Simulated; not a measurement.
# K2Cl2, a composed functional: a self-consistent calculation at fixed positions

Program: an electronic-structure code (development build), plane waves with its own PAW datasets. The cell is a known structure type with other elements put in, at an estimated volume, with no exact symmetry. It was generated, and needn't be a real material.

## Input

Lengths are in Å, energies in eV and positions fractional. Keys for the starting density, mixing and convergence are left out.

```yaml
crystal:
  lattice:
    - [-3.3264397, 0.01105678, 3.33782713]
    - [3.32439629, 0.00323598, 3.33578373]
    - [-0.0078208, 6.66183329, 0.01429277]
  atoms:
    - { symbol: K, position: [0.993216, 0.028472, 0.995779] }
    - { symbol: K, position: [0.475253, 0.44169, 0.50714] }
    - { symbol: Cl, position: [0.051995, 0.044355, 0.496593] }
    - { symbol: Cl, position: [0.456982, 0.544185, 0.989843] }
kpoints:
  mp_grid: { grid: [4, 4, 3], shift: [0.0, 0.0, 0.0] }
magnetization:
  spin_polarized: false
scf:
  occupations: { method: fermi_dirac }
  lower_state_search: "off"
hamiltonian:
  pseudopotentials: { kind: paw }
  xc:
    exchange: { pbe: { weight: 1.0, kappa: 0.508, mu: 0.2078 } }
    correlation: { pbe: { weight: 1.0, beta: 0.0628 } }
basis:
  ecutwfc: 420
```

## Result

- Free energy: -5218.3805 eV per cell, -1304.5951 eV per atom (its zero depends on the PAW datasets)
- Energy extrapolated to zero smearing: -5218.3805 eV per cell
- Valence electrons: 32
- k-points at the start of the run: 26
- Spin: not polarised

Electrons near each atom are the smooth valence density's integral over a sphere (radii in Å: K 1.40, Cl 1.28). The spheres may overlap, only waves up to 11 Å⁻¹ are summed, and the values aren't ionic charges.

| Atom | Electrons |
|---|---|
| K 1 | 7.79 |
| K 2 | 7.83 |
| Cl 3 | 6.20 |
| Cl 4 | 6.17 |

Long-wave Fourier components of the smooth valence density, as its integral over the cell times exp(-iG·r), in electrons:

| h k l | d, Å | Re | Im |
|---|---|---|---|
| 0 0 1 | 6.662 | -0.01 | 0.82 |
| 1 0 0 | 4.712 | -0.02 | -4.02 |
| 0 1 0 | 4.709 | 0.33 | -3.63 |
| 1 0 1 | 3.856 | 3.09 | 0.96 |
| 0 1 1 | 3.848 | 2.54 | 3.23 |
| 0 1 -1 | 3.843 | 2.52 | 4.20 |
| 1 0 -1 | 3.839 | 2.93 | 1.95 |
| 1 1 0 | 3.337 | 17.7 | -0.38 |
| 0 0 2 | 3.331 | 19.1 | 0.49 |
| 1 -1 0 | 3.325 | 18.3 | 1.99 |
| 1 1 1 | 2.989 | 1.11 | -0.69 |
| 1 1 -1 | 2.978 | 1.37 | -1.68 |
| 1 -1 1 | 2.978 | -0.64 | 4.61 |
| 1 -1 -1 | 2.973 | -0.43 | 3.66 |

This state isn't known to be the ground state.
